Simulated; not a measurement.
# K2In2Te4, r2SCAN: a self-consistent calculation at fixed positions

Program: an electronic-structure code (development build), plane waves with its own PAW datasets. The cell is strained, with displaced atoms. It was generated, and needn't be a real material.

## Input

Lengths are in Å, energies in eV and positions fractional. Keys for the starting density, mixing and convergence are left out.

```yaml
crystal:
  lattice:
    - [-4.223099, 4.529965, 3.533026]
    - [4.36902, -4.564676, 3.745426]
    - [4.050902, 4.392479, -3.573842]
  atoms:
    - { symbol: K, position: [0.271487, 0.262517, 0.009766] }
    - { symbol: K, position: [0.715748, 0.731599, 0.999025] }
    - { symbol: In, position: [0.776466, 0.243034, 0.500761] }
    - { symbol: In, position: [0.262865, 0.765589, 0.516398] }
    - { symbol: Te, position: [0.174298, 0.325233, 0.494996] }
    - { symbol: Te, position: [0.318015, 0.808268, 0.145254] }
    - { symbol: Te, position: [0.83401, 0.679217, 0.526157] }
    - { symbol: Te, position: [0.690207, 0.169875, 0.860359] }
kpoints:
  mp_grid: { grid: [3, 3, 3], shift: [0.0, 0.5, 0.0] }
magnetization:
  spin_polarized: false
scf:
  occupations: { method: fermi_dirac }
  lower_state_search: "off"
hamiltonian:
  pseudopotentials: { kind: paw }
  xc: r2scan
basis:
  ecutwfc: 500
```

## Result

- Free energy: -42294.6559 eV per cell, -5286.8320 eV per atom (its zero depends on the PAW datasets)
- Energy extrapolated to zero smearing: -42294.6558 eV per cell
- Valence electrons: 108
- k-points at the start of the run: 14
- Spin: not polarised

Electrons near each atom are the smooth valence density's integral over a sphere (radii in Å: K 1.40, In 1.40, Te 1.40). The spheres may overlap, only waves up to 11 Å⁻¹ are summed, and the values aren't ionic charges.

| Atom | Electrons |
|---|---|
| K 1 | 7.82 |
| K 2 | 7.83 |
| In 3 | 11.43 |
| In 4 | 11.42 |
| Te 5 | 14.21 |
| Te 6 | 14.15 |
| Te 7 | 14.14 |
| Te 8 | 14.16 |

Long-wave Fourier components of the smooth valence density, as the integral over the cell of the density times exp(-iG·r), in electrons:

| h k l | d, Å | Re | Im |
|---|---|---|---|
| 1 -1 0 | 6.242 | -18.7 | 4.86 |
| 0 0 1 | 6.001 | -17.2 | 2.28 |
| 0 1 -1 | 5.659 | 0.92 | -0.35 |
| 0 1 0 | 5.614 | -0.49 | 0.91 |
| 1 0 0 | 5.614 | 0.82 | -0.27 |
| 1 0 -1 | 5.395 | -1.78 | -0.55 |
| 1 -1 1 | 4.458 | 4.39 | -0.23 |
| 1 -1 -1 | 4.205 | 1.65 | 0.09 |
| 1 1 -1 | 3.637 | 15.3 | 2.61 |
| 1 -2 1 | 3.548 | 32.7 | -3.29 |
| 1 -2 0 | 3.470 | -33.7 | 1.72 |
| 2 -1 0 | 3.470 | 23.3 | -1.33 |
| 1 0 1 | 3.437 | -34.3 | 1.95 |
| 0 1 -2 | 3.405 | -33.7 | -3.70 |

This state isn't known to be the ground state.
